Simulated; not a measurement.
# I5Y2, PBE: a self-consistent calculation at fixed positions

Program: an electronic-structure code (development build), plane waves with its own PAW datasets. The cell is a crystal's, with a point defect. It was generated, and needn't be a real material.

## Input

Lengths are in Å, energies in eV and positions fractional. Keys for the starting density, mixing and convergence are left out.

```yaml
crystal:
  lattice:
    - [7.459399, -0.032399, -0.282993]
    - [-3.757758, 6.882352, 0.010555]
    - [-4.002147, 2.164351, 7.164317]
  atoms:
    - { symbol: I, position: [0.088443, 0.58935, 0.264519] }
    - { symbol: I, position: [0.429079, 0.240613, 0.270752] }
    - { symbol: I, position: [0.748085, 0.894065, 0.261288] }
    - { symbol: I, position: [0.918751, 0.421765, 0.736438] }
    - { symbol: I, position: [0.223892, 0.058739, 0.771302] }
    - { symbol: "Y", position: [0.189135, 0.824843, 0.506272] }
    - { symbol: "Y", position: [0.831162, 0.182789, 0.495465] }
kpoints:
  mp_grid: { grid: [3, 3, 3], shift: [0.0, 0.0, 0.0] }
magnetization:
  spin_polarized: false
scf:
  occupations: { method: fermi_dirac, width: 0.0628 }
  lower_state_search: "off"
hamiltonian:
  pseudopotentials: { kind: paw }
  xc: pbe
basis:
  ecutwfc: 420
```

## Result

- Free energy: -45269.7558 eV per cell, -6467.1080 eV per atom (its zero depends on the PAW datasets)
- Energy extrapolated to zero smearing: -45269.7132 eV per cell
- Valence electrons: 107
- k-points at the start of the run: 14
- Spin: not polarised

Electrons near each atom are the smooth valence density's integral over a sphere (radii in Å: I 1.40, Y 1.40). The spheres may overlap, only waves up to 11 Å⁻¹ are summed, and the values aren't ionic charges.

| Atom | Electrons |
|---|---|
| I 1 | 15.12 |
| I 2 | 15.17 |
| I 3 | 15.10 |
| I 4 | 15.11 |
| I 5 | 15.12 |
| Y 6 | 8.71 |
| Y 7 | 8.80 |

Long-wave Fourier components of the smooth valence density, as its integral over the cell times exp(-iG·r), in electrons:

| h k l | d, Å | Re | Im |
|---|---|---|---|
| 0 0 1 | 7.047 | -22.0 | -15.2 |
| 0 1 0 | 6.604 | 8.48 | -10.5 |
| 1 -1 -1 | 6.363 | 1.72 | 6.04 |
| 1 0 0 | 6.082 | 21.8 | -7.11 |
| 1 0 -1 | 5.768 | -15.7 | -17.5 |
| 0 1 1 | 5.655 | 9.72 | 1.33 |
| 1 -1 0 | 5.466 | -17.4 | -14.2 |
| 0 1 -1 | 4.270 | -15.7 | -0.02 |
| 1 -1 -2 | 4.218 | -6.07 | 8.72 |
| 1 0 1 | 3.944 | 1.13 | 12.1 |
| 1 -2 -1 | 3.916 | -16.5 | 11.4 |
| 1 1 0 | 3.879 | -14.9 | 7.87 |
| 2 -1 -1 | 3.722 | -20.0 | -12.8 |
| 1 0 -2 | 3.692 | -10.2 | 6.84 |

This state isn't known to be the ground state.
